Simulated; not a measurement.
# Ag2Ho2, a composed functional: a self-consistent calculation at fixed positions

Program: an electronic-structure code (development build), plane waves with its own PAW datasets. The cell is strained, with displaced atoms. It was generated, and needn't be a real material.

## Input

Lengths are in Å, energies in eV and positions fractional. Keys for the starting density, mixing and convergence are left out.

```yaml
crystal:
  lattice:
    - [6.877586, -0.069392, 0.042393]
    - [-0.034696, 3.648326, 0.011449]
    - [0.021196, 0.011449, 3.570217]
  atoms:
    - { symbol: Ag, position: [0.009163, 0.068105, 0.927248] }
    - { symbol: Ag, position: [0.479287, 0.974006, 0.004796] }
    - { symbol: Ho, position: [0.224298, 0.485175, 0.454489] }
    - { symbol: Ho, position: [0.760158, 0.484058, 0.485882] }
kpoints:
  mp_grid: { grid: [3, 5, 5], shift: [0.0, 0.0, 0.5] }
magnetization:
  spin_polarized: false
scf:
  occupations: { method: gaussian, width: 0.0383 }
  lower_state_search: "off"
hamiltonian:
  pseudopotentials: { kind: paw }
  xc: { exchange: slater, correlation: none }
basis:
  ecutwfc: 420
```

## Result

- Free energy: -36499.5795 eV per cell, -9124.8949 eV per atom (its zero depends on the PAW datasets)
- Energy extrapolated to zero smearing: -36499.5374 eV per cell
- Valence electrons: 80
- k-points at the start of the run: 38
- Spin: not polarised

Electrons near each atom are the smooth valence density's integral over a sphere (radii in Å: Ag 1.40, Ho 1.40). The spheres may overlap, only waves up to 11 Å⁻¹ are summed, and the values aren't ionic charges.

| Atom | Electrons |
|---|---|
| Ag 1 | 18.24 |
| Ag 2 | 18.09 |
| Ho 3 | 19.06 |
| Ho 4 | 18.97 |

Long-wave Fourier components of the smooth valence density, as its integral over the cell times exp(-iG·r), in electrons:

| h k l | d, Å | Re | Im |
|---|---|---|---|
| 1 0 0 | 6.876 | 4.38 | -3.07 |
| 0 1 0 | 3.648 | -3.32 | -6.56 |
| 0 0 1 | 3.570 | -2.73 | 0.21 |
| 2 0 0 | 3.438 | -1.58 | -0.84 |
| 1 -1 0 | 3.249 | -4.25 | 5.45 |
| 1 1 0 | 3.196 | -4.05 | -10.4 |
| 1 0 1 | 3.184 | -6.75 | 2.44 |
| 1 0 -1 | 3.153 | -1.95 | -8.45 |
| 0 1 1 | 2.560 | 44.8 | 8.48 |
| 0 1 -1 | 2.543 | 41.3 | -8.49 |
| 2 -1 0 | 2.527 | 44.3 | 4.42 |
| 2 0 1 | 2.492 | 41.8 | 12.3 |
| 2 1 0 | 2.478 | 41.1 | 3.28 |
| 2 0 -1 | 2.462 | 42.0 | -4.75 |

This state isn't known to be the ground state.
